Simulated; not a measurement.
# Ga2N2, LDA with spin-orbit coupling: a self-consistent calculation at fixed positions

Program: an electronic-structure code (development build), plane waves with its own PAW datasets. The cell is strained, with displaced atoms. It was generated, and needn't be a real material.

## Input

Lengths are in Å, energies in eV and positions fractional. Keys for the starting density, mixing and convergence are left out.

```yaml
crystal:
  lattice:
    - [1.513648, 2.761205, -0.073717]
    - [-1.585241, 2.802539, -0.052951]
    - [-0.033734, -0.118805, 5.215405]
  atoms:
    - { symbol: Ga, position: [0.16746, 0.412934, 0.982721] }
    - { symbol: Ga, position: [0.64745, 0.682965, 0.51885] }
    - { symbol: "N", position: [0.324771, 0.361927, 0.405632] }
    - { symbol: "N", position: [0.629565, 0.687409, 0.850181] }
kpoints:
  mp_grid: { grid: [7, 7, 4], shift: [0.5, 0.0, 0.0] }
magnetization:
  noncollinear: true
  spin_orbit: true
scf:
  occupations: { method: fermi_dirac }
hamiltonian:
  pseudopotentials: { kind: paw_fr }
  xc: lda
basis:
  ecutwfc: 420
```

## Result

- Free energy: -8161.8091 eV per cell, -2040.4523 eV per atom (its zero depends on the PAW datasets)
- Energy extrapolated to zero smearing: -8161.8091 eV per cell
- Valence electrons: 36
- k-points at the start of the run: 99
- Spin: spinor wavefunctions, with every site's spin moment under 0.01 μB

Electrons near each atom are the smooth valence density's integral over a sphere (radii in Å: Ga 1.40, N 1.02). The spheres may overlap, only waves up to 11 Å⁻¹ are summed, and the values aren't ionic charges.

| Atom | Electrons |
|---|---|
| Ga 1 | 13.23 |
| Ga 2 | 13.59 |
| N 3 | 4.96 |
| N 4 | 5.35 |

Long-wave Fourier components of the smooth valence density, as its integral over the cell times exp(-iG·r), in electrons:

| h k l | d, Å | Re | Im |
|---|---|---|---|
| 0 0 1 | 5.211 | -1.12 | 3.63 |
| 1 1 0 | 2.779 | -14.4 | -3.39 |
| 0 1 0 | 2.737 | -14.2 | 3.95 |
| 1 0 0 | 2.676 | -4.53 | -1.01 |
| 0 0 2 | 2.606 | 16.5 | 5.65 |
| 1 1 -1 | 2.500 | -7.04 | 8.77 |
| 0 1 -1 | 2.433 | 1.07 | -7.05 |
| 1 0 -1 | 2.414 | 11.6 | -8.92 |
| 0 1 1 | 2.413 | -6.38 | -9.06 |
| 1 1 1 | 2.407 | 1.04 | 5.55 |
| 1 0 1 | 2.348 | 5.45 | -10.8 |
| 1 1 -2 | 1.946 | -7.07 | 0.64 |
| 1 0 -2 | 1.899 | -3.28 | -1.22 |
| 0 1 -2 | 1.897 | -10.3 | 3.84 |

This state isn't known to be the ground state.
